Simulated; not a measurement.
# Br8Rb2Ag2, r2SCAN: a self-consistent calculation at fixed positions

Program: an electronic-structure code (development build), plane waves with its own PAW datasets. The cell is a known structure type with other elements put in, at an estimated volume, with no exact symmetry. It was generated, and needn't be a real material.

## Input

Lengths are in Å, energies in eV and positions fractional. Keys for the starting density, mixing and convergence are left out.

```yaml
crystal:
  lattice:
    - [-0.02048718, 5.9723547, 0.03741028]
    - [1.39024501, -2.95212401, 6.09879004]
    - [9.77756298, -0.03387907, 0.05097745]
  atoms:
    - { symbol: Br, position: [0.316766, 0.029048, 0.124396] }
    - { symbol: Br, position: [0.791107, 0.93579, 0.359514] }
    - { symbol: Br, position: [0.71909, 0.960362, 0.857013] }
    - { symbol: Br, position: [0.202088, 0.016747, 0.656485] }
    - { symbol: Rb, position: [0.686816, 0.47822, 0.758902] }
    - { symbol: Rb, position: [0.305888, 0.525734, 0.253145] }
    - { symbol: Br, position: [0.170497, 0.394099, 0.921025] }
    - { symbol: Br, position: [0.282562, 0.629094, 0.581873] }
    - { symbol: Br, position: [0.807747, 0.624775, 0.058802] }
    - { symbol: Br, position: [0.678295, 0.369888, 0.421611] }
    - { symbol: Ag, position: [0.006054, 0.016364, 0.995501] }
    - { symbol: Ag, position: [0.527858, 0.015921, 0.50102] }
kpoints:
  mp_grid: { grid: [4, 3, 2], shift: [0.0, 0.5, 0.0] }
magnetization:
  spin_polarized: false
scf:
  occupations: { method: cold, width: 0.2283 }
  lower_state_search: "off"
hamiltonian:
  pseudopotentials: { kind: paw }
  xc: r2scan
basis:
  ecutwfc: 500
```

## Result

- Free energy: -44113.8616 eV per cell, -3676.1551 eV per atom (its zero depends on the PAW datasets)
- Energy extrapolated to zero smearing: -44113.8616 eV per cell
- Valence electrons: 112
- k-points at the start of the run: 14
- Spin: not polarised

Electrons near each atom are the smooth valence density's integral over a sphere (radii in Å: Br 1.40, Rb 1.40, Ag 1.40). The spheres may overlap, only waves up to 11 Å⁻¹ are summed, and the values aren't ionic charges.

| Atom | Electrons |
|---|---|
| Br 1 | 6.29 |
| Br 2 | 6.11 |
| Br 3 | 6.41 |
| Br 4 | 6.06 |
| Rb 5 | 7.47 |
| Rb 6 | 7.47 |
| Br 7 | 6.20 |
| Br 8 | 6.15 |
| Br 9 | 6.16 |
| Br 10 | 6.33 |
| Ag 11 | 18.76 |
| Ag 12 | 18.43 |

Long-wave Fourier components of the smooth valence density, as its integral over the cell times exp(-iG·r), in electrons:

| h k l | d, Å | Re | Im |
|---|---|---|---|
| 0 0 1 | 9.526 | 1.57 | 2.35 |
| 0 1 0 | 6.110 | 25.1 | -0.77 |
| 0 1 1 | 5.767 | 1.49 | 0.44 |
| 1 0 0 | 5.392 | -3.93 | 2.37 |
| 1 -1 0 | 5.339 | 5.52 | 1.60 |
| 1 0 1 | 4.887 | 31.4 | -0.69 |
| 1 -1 -1 | 4.885 | 31.0 | -0.53 |
| 0 0 2 | 4.763 | 26.7 | 2.50 |
| 0 1 -1 | 4.686 | -1.66 | -1.03 |
| 1 0 -1 | 4.520 | 36.1 | -4.63 |
| 1 -1 1 | 4.458 | 37.1 | -0.09 |
| 0 1 2 | 4.249 | 36.5 | -4.06 |
| 1 -1 -2 | 3.760 | 9.94 | -2.57 |
| 1 0 2 | 3.742 | -11.7 | 4.01 |

This state isn't known to be the ground state.
